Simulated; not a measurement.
# Pt4Ge2Ca3Os, PBEsol: a self-consistent calculation at fixed positions

Program: an electronic-structure code (development build), plane waves with its own PAW datasets. The cell is a crystal's, with a point defect. It was generated, and needn't be a real material.

## Input

Lengths are in Å, energies in eV and positions fractional. Keys for the starting density, mixing and convergence are left out.

```yaml
crystal:
  lattice:
    - [4.615685, 2.717833, -0.027921]
    - [4.642477, -2.763568, 0.016787]
    - [1.607538, 0.053415, -7.386814]
  atoms:
    - { symbol: Pt, position: [0.245867, 0.006569, 0.998993] }
    - { symbol: Pt, position: [0.006626, 0.747888, 0.508962] }
    - { symbol: Pt, position: [0.749445, 0.991185, 0.004601] }
    - { symbol: Pt, position: [0.013144, 0.25377, 0.478026] }
    - { symbol: Ge, position: [0.097992, 0.889032, 0.74441] }
    - { symbol: Ge, position: [0.862935, 0.138338, 0.256704] }
    - { symbol: Ca, position: [0.50725, 0.213098, 0.656252] }
    - { symbol: Ca, position: [0.773638, 0.524336, 0.837899] }
    - { symbol: Os, position: [0.495441, 0.80161, 0.350379] }
    - { symbol: Ca, position: [0.209337, 0.466334, 0.158567] }
kpoints:
  mp_grid: { grid: [4, 4, 3], shift: [0.0, 0.5, 0.0] }
magnetization:
  spin_polarized: false
scf:
  occupations: { method: fermi_dirac, width: 0.048 }
  lower_state_search: "off"
hamiltonian:
  pseudopotentials: { kind: paw }
  xc: pbesol
basis:
  ecutwfc: 420
```

## Result

- Free energy: -74678.2307 eV per cell, -7467.8231 eV per atom (its zero depends on the PAW datasets)
- Energy extrapolated to zero smearing: -74678.2022 eV per cell
- Valence electrons: 146
- k-points at the start of the run: 24
- Spin: not polarised

Electrons near each atom are the smooth valence density's integral over a sphere (radii in Å: Pt 1.40, Ge 1.40, Ca 1.40, Os 1.40). The spheres may overlap, only waves up to 11 Å⁻¹ are summed, and the values aren't ionic charges.

| Atom | Electrons |
|---|---|
| Pt 1 | 17.22 |
| Pt 2 | 17.27 |
| Pt 3 | 17.26 |
| Pt 4 | 17.29 |
| Ge 5 | 13.60 |
| Ge 6 | 13.45 |
| Ca 7 | 8.64 |
| Ca 8 | 8.62 |
| Os 9 | 14.44 |
| Ca 10 | 8.64 |

Long-wave Fourier components of the smooth valence density, as its integral over the cell times exp(-iG·r), in electrons:

| h k l | d, Å | Re | Im |
|---|---|---|---|
| 0 0 1 | 7.384 | -4.87 | -5.95 |
| 0 1 0 | 4.715 | 36.0 | 2.89 |
| 1 0 0 | 4.660 | 29.3 | 0.48 |
| 1 1 0 | 4.522 | 10.4 | -4.05 |
| 1 1 1 | 4.286 | -8.04 | 5.26 |
| 1 0 1 | 4.182 | -12.0 | 5.35 |
| 0 1 1 | 4.162 | 10.9 | -3.41 |
| 0 1 -1 | 3.809 | 22.0 | -2.12 |
| 1 0 -1 | 3.737 | -17.5 | -2.19 |
| 0 0 2 | 3.692 | 17.6 | 5.76 |
| 1 1 -1 | 3.534 | 5.44 | -0.38 |
| 1 1 2 | 3.217 | 11.0 | -0.38 |
| 1 0 2 | 3.087 | 1.88 | -5.82 |
| 0 1 2 | 3.055 | 1.44 | 2.38 |

This state isn't known to be the ground state.
